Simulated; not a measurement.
# Cd3SI, a composed functional: a self-consistent calculation at fixed positions

Program: an electronic-structure code (development build), plane waves with its own PAW datasets. The cell is a known structure type with other elements put in, then strained and with its atoms displaced. It was generated, and needn't be a real material.

## Input

Lengths are in Å, energies in eV and positions fractional. Keys for the starting density, mixing and convergence are left out.

```yaml
crystal:
  lattice:
    - [5.059412, 0.016746, -0.059707]
    - [0.016746, 5.095906, -0.044134]
    - [-0.059707, -0.044134, 5.053782]
  atoms:
    - { symbol: Cd, position: [0.499331, 0.501225, 0.989553] }
    - { symbol: Cd, position: [0.999127, 0.491209, 0.496844] }
    - { symbol: Cd, position: [0.501027, 0.012806, 0.512558] }
    - { symbol: S, position: [0.493389, 0.496449, 0.511899] }
    - { symbol: I, position: [0.991102, 0.994473, 0.004903] }
kpoints:
  mp_grid: { grid: [4, 4, 4], shift: [0.5, 0.5, 0.5] }
magnetization:
  spin_polarized: false
scf:
  occupations: { method: fermi_dirac }
  lower_state_search: "off"
hamiltonian:
  pseudopotentials: { kind: paw }
  xc: { exchange: r2scan, correlation: pbe }
basis:
  ecutwfc: 500
```

## Result

- Free energy: -33236.6463 eV per cell, -6647.3293 eV per atom (its zero depends on the PAW datasets)
- Energy extrapolated to zero smearing: -33236.6371 eV per cell
- Valence electrons: 83
- k-points at the start of the run: 32
- Spin: not polarised

Electrons near each atom are the smooth valence density's integral over a sphere (radii in Å: Cd 1.40, S 1.32, I 1.40). The spheres may overlap, only waves up to 11 Å⁻¹ are summed, and the values aren't ionic charges.

| Atom | Electrons |
|---|---|
| Cd 1 | 18.75 |
| Cd 2 | 18.73 |
| Cd 3 | 18.72 |
| S 4 | 5.53 |
| I 5 | 15.06 |

Long-wave Fourier components of the smooth valence density, as its integral over the cell times exp(-iG·r), in electrons:

| h k l | d, Å | Re | Im |
|---|---|---|---|
| 0 1 0 | 5.095 | -7.74 | -1.80 |
| 1 0 0 | 5.058 | -7.70 | 0.72 |
| 0 0 1 | 5.052 | -7.66 | 2.03 |
| 0 1 -1 | 3.619 | 0.10 | 2.74 |
| 1 0 -1 | 3.617 | 0.04 | 3.62 |
| 1 1 0 | 3.601 | 0.12 | 1.61 |
| 1 -1 0 | 3.579 | 0.12 | 0.12 |
| 0 1 1 | 3.557 | 0.21 | 2.48 |
| 1 0 1 | 3.533 | -0.01 | -2.48 |
| 1 1 -1 | 2.973 | 47.5 | 0.39 |
| 1 -1 -1 | 2.926 | 46.9 | 0.68 |
| 1 -1 1 | 2.914 | 46.9 | 0.60 |
| 1 1 1 | 2.893 | 46.5 | 0.32 |
| 0 2 0 | 2.548 | 46.0 | -0.08 |

This state isn't known to be the ground state.
